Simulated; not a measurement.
# OsScBa2O6, r2SCAN: a self-consistent calculation at fixed positions

Program: an electronic-structure code (development build), plane waves with its own PAW datasets. The cell is a known structure type with other elements put in, at an estimated volume. It was generated, and needn't be a real material.

## Input

Lengths are in Å, energies in eV and positions fractional. Keys for the starting density, mixing and convergence are left out.

```yaml
crystal:
  lattice:
    - [0.0, 4.12740588, 4.12740588]
    - [4.12740588, 0.0, 4.12740588]
    - [4.12740588, 4.12740588, 0.0]
  atoms:
    - { symbol: Os, position: [0.0, 0.0, 0.0], spin: 2.0 }
    - { symbol: Sc, position: [0.5, 0.5, 0.5] }
    - { symbol: Ba, position: [0.25, 0.25, 0.25] }
    - { symbol: Ba, position: [0.75, 0.75, 0.75] }
    - { symbol: O, position: [0.756819908, 0.243180092, 0.243180092] }
    - { symbol: O, position: [0.243180092, 0.756819908, 0.756819908] }
    - { symbol: O, position: [0.243180092, 0.756819908, 0.243180092] }
    - { symbol: O, position: [0.756819908, 0.243180092, 0.756819908] }
    - { symbol: O, position: [0.243180092, 0.243180092, 0.756819908] }
    - { symbol: O, position: [0.756819908, 0.756819908, 0.243180092] }
kpoints:
  mp_grid: { grid: [4, 4, 4], shift: [0.0, 0.0, 0.0] }
magnetization:
  spin_polarized: true
scf:
  occupations: { method: fermi_dirac }
hamiltonian:
  pseudopotentials: { kind: paw }
  xc: r2scan
basis:
  ecutwfc: 500
```

## Result

- Free energy: -28890.7766 eV per cell, -2889.0777 eV per atom (its zero depends on the PAW datasets)
- Energy extrapolated to zero smearing: -28890.7711 eV per cell
- Valence electrons: 83
- k-points at the start of the run: 8
- Spin: collinear
- Total spin moment of the cell: about 3.0 μB

Electrons near each atom are the smooth valence density's integral over a sphere (radii in Å: Os 1.40, Sc 1.40, Ba 1.40, O 0.95). The spheres may overlap, only waves up to 11 Å⁻¹ are summed, and the values aren't ionic charges. The spin moments are the program's own, from other spheres that don't overlap.

| Atom | Electrons | Spin moment, μB |
|---|---|---|
| Os 1 | 15.14 | 1.39 |
| Sc 2 | 9.93 | 0.01 |
| Ba 3 | 7.37 | 0.01 |
| Ba 4 | 7.37 | 0.01 |
| O 5 | 5.72 | 0.13 |
| O 6 | 5.72 | 0.13 |
| O 7 | 5.72 | 0.13 |
| O 8 | 5.72 | 0.13 |
| O 9 | 5.72 | 0.13 |
| O 10 | 5.72 | 0.13 |

Long-wave Fourier components of the smooth valence density, as its integral over the cell times exp(-iG·r), in electrons:

| h k l | d, Å | Re | Im |
|---|---|---|---|
| 0 0 1 | 4.766 | 5.26 | 0.00 |
| 0 1 0 | 4.766 | 5.26 | 0.00 |
| 1 0 0 | 4.766 | 5.26 | 0.00 |
| 1 1 1 | 4.766 | 5.26 | 0.00 |
| 0 1 1 | 4.127 | 18.8 | 0.00 |
| 1 0 1 | 4.127 | 18.8 | 0.00 |
| 1 1 0 | 4.127 | 18.8 | 0.00 |
| 0 1 -1 | 2.918 | 12.3 | 0.00 |
| 1 0 -1 | 2.918 | 12.3 | 0.00 |
| 1 1 2 | 2.918 | 12.3 | 0.00 |
| 1 2 1 | 2.918 | 12.3 | 0.00 |
| 1 -1 0 | 2.918 | 12.3 | 0.00 |
| 2 1 1 | 2.918 | 12.3 | 0.00 |
| 0 1 2 | 2.489 | 1.57 | 0.00 |

This state isn't known to be the ground state.
